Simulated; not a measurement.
# SiHO6Sr2, r2SCAN: a self-consistent calculation at fixed positions

Program: an electronic-structure code (development build), plane waves with its own PAW datasets. The cell is a known structure type with other elements put in, at an estimated volume. It was generated, and needn't be a real material.

## Input

Lengths are in Å, energies in eV and positions fractional. Keys for the starting density, mixing and convergence are left out.

```yaml
crystal:
  lattice:
    - [0.0, 3.861112, 3.861112]
    - [3.861112, 0.0, 3.861112]
    - [3.861112, 3.861112, 0.0]
  atoms:
    - { symbol: Si, position: [0.5, 0.5, 0.5] }
    - { symbol: H, position: [0.0, 0.0, 0.0] }
    - { symbol: O, position: [0.725, 0.275, 0.275] }
    - { symbol: O, position: [0.275, 0.725, 0.275] }
    - { symbol: O, position: [0.275, 0.725, 0.725] }
    - { symbol: O, position: [0.725, 0.275, 0.725] }
    - { symbol: O, position: [0.275, 0.275, 0.725] }
    - { symbol: O, position: [0.725, 0.725, 0.275] }
    - { symbol: Sr, position: [0.25, 0.25, 0.25] }
    - { symbol: Sr, position: [0.75, 0.75, 0.75] }
kpoints:
  mp_grid: { grid: [4, 4, 4], shift: [0.0, 0.0, 0.0] }
magnetization:
  spin_polarized: false
scf:
  occupations: { method: gaussian, width: 0.0473 }
  lower_state_search: "off"
hamiltonian:
  pseudopotentials: { kind: paw }
  xc: r2scan
basis:
  ecutwfc: 500
```

## Result

- Free energy: -11177.9845 eV per cell, -1117.7984 eV per atom (its zero depends on the PAW datasets)
- Energy extrapolated to zero smearing: -11177.9779 eV per cell
- Valence electrons: 61
- k-points at the start of the run: 8
- Spin: not polarised

Electrons near each atom are the smooth valence density's integral over a sphere (radii in Å: Si 1.40, H 0.66, O 0.95, Sr 1.40). The spheres may overlap, only waves up to 11 Å⁻¹ are summed, and the values aren't ionic charges.

| Atom | Electrons |
|---|---|
| Si 1 | 7.33 |
| H 2 | 0.25 |
| O 3 | 5.66 |
| O 4 | 5.66 |
| O 5 | 5.66 |
| O 6 | 5.66 |
| O 7 | 5.66 |
| O 8 | 5.66 |
| Sr 9 | 8.02 |
| Sr 10 | 8.02 |

Long-wave Fourier components of the smooth valence density, as its integral over the cell times exp(-iG·r), in electrons:

| h k l | d, Å | Re | Im |
|---|---|---|---|
| 0 1 0 | 4.458 | -6.38 | 0.00 |
| 1 0 0 | 4.458 | -6.38 | 0.00 |
| 0 0 1 | 4.458 | -6.38 | 0.00 |
| 1 1 1 | 4.458 | -6.38 | 0.00 |
| 1 1 0 | 3.861 | 0.94 | 0.00 |
| 0 1 1 | 3.861 | 0.94 | 0.00 |
| 1 0 1 | 3.861 | 0.94 | 0.00 |
| 1 -1 0 | 2.730 | 1.71 | 0.00 |
| 0 1 -1 | 2.730 | 1.71 | 0.00 |
| 1 0 -1 | 2.730 | 1.71 | 0.00 |
| 1 2 1 | 2.730 | 1.71 | 0.00 |
| 2 1 1 | 2.730 | 1.71 | 0.00 |
| 1 1 2 | 2.730 | 1.71 | 0.00 |
| 0 2 1 | 2.328 | 0.92 | 0.00 |

This state isn't known to be the ground state.
